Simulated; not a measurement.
# NiMn3N, a composed functional: a self-consistent calculation at fixed positions

Program: an electronic-structure code (development build), plane waves with its own PAW datasets. The cell is a slab in vacuum. It was generated, and needn't be a real material.

## Input

Lengths are in Å, energies in eV and positions fractional. Keys for the starting density, mixing and convergence are left out.

```yaml
crystal:
  lattice:
    - [3.943236, 0.0, 0.0]
    - [-0.327623, -5.549891, 0.0]
    - [0.0, 0.0, 18.41772715]
  atoms:
    - { symbol: Ni, position: [0.000619, 0.8658, 0.46151189], spin: 2.0 }
    - { symbol: Mn, position: [0.49617, 0.113666, 0.53822075], spin: -4.5 }
    - { symbol: Mn, position: [0.991171, 0.389689, 0.46493595], spin: 4.5 }
    - { symbol: Mn, position: [0.514567, 0.63682, 0.53848811], spin: -4.5 }
    - { symbol: "N", position: [0.505408, 0.376563, 0.46321121], spin: 0.0 }
kpoints:
  mp_grid: { grid: [5, 3, 1], shift: [0.0, 0.0, 0.0] }
magnetization:
  spin_polarized: true
scf:
  occupations: { method: fermi_dirac, width: 0.0136 }
hamiltonian:
  pseudopotentials: { kind: paw }
  xc: { exchange: r2scan, correlation: pbe }
efield:
  axis: 3
  dipole_correction: true
basis:
  ecutwfc: 500
```

## Result

- Free energy: -17936.4111 eV per cell, -3587.2822 eV per atom (its zero depends on the PAW datasets)
- Energy extrapolated to zero smearing: -17936.4111 eV per cell
- Valence electrons: 68
- k-points at the start of the run: 8
- Spin: collinear
- Total spin moment of the cell: about -6.3 μB

Electrons near each atom are the smooth valence density's integral over a sphere (radii in Å: Ni 1.38, Mn 1.40, N 1.02). The spheres may overlap, only waves up to 11 Å⁻¹ are summed, and the values aren't ionic charges. The spin moments are the program's own, from other spheres that don't overlap.

| Atom | Electrons | Spin moment, μB |
|---|---|---|
| Ni 1 | 17.21 | -0.91 |
| Mn 2 | 14.10 | -3.67 |
| Mn 3 | 14.47 | 3.29 |
| Mn 4 | 14.15 | -3.63 |
| N 5 | 4.95 | -0.01 |

Long-wave Fourier components of the smooth valence density, as the integral over the cell of the density times exp(-iG·r), in electrons:

| h k l | d, Å | Re | Im |
|---|---|---|---|
| 0 0 1 | 18.418 | -65.4 | -1.59 |
| 0 0 2 | 9.209 | 58.0 | 3.12 |
| 0 0 3 | 6.139 | -47.1 | -4.50 |
| 0 1 0 | 5.550 | -1.02 | 2.14 |
| 0 1 1 | 5.314 | 0.99 | -1.32 |
| 0 1 -1 | 5.314 | 1.03 | -2.73 |
| 0 1 2 | 4.753 | -0.99 | 0.41 |
| 0 1 -2 | 4.753 | -0.98 | 3.01 |
| 0 0 4 | 4.604 | 34.1 | 5.58 |
| 0 1 3 | 4.117 | 1.03 | 0.48 |
| 0 1 -3 | 4.117 | 0.87 | -2.95 |
| 1 0 0 | 3.936 | -0.75 | 1.54 |
| 1 0 1 | 3.849 | 0.59 | -12.1 |
| 1 0 -1 | 3.849 | 0.65 | 9.11 |

This state isn't known to be the ground state.
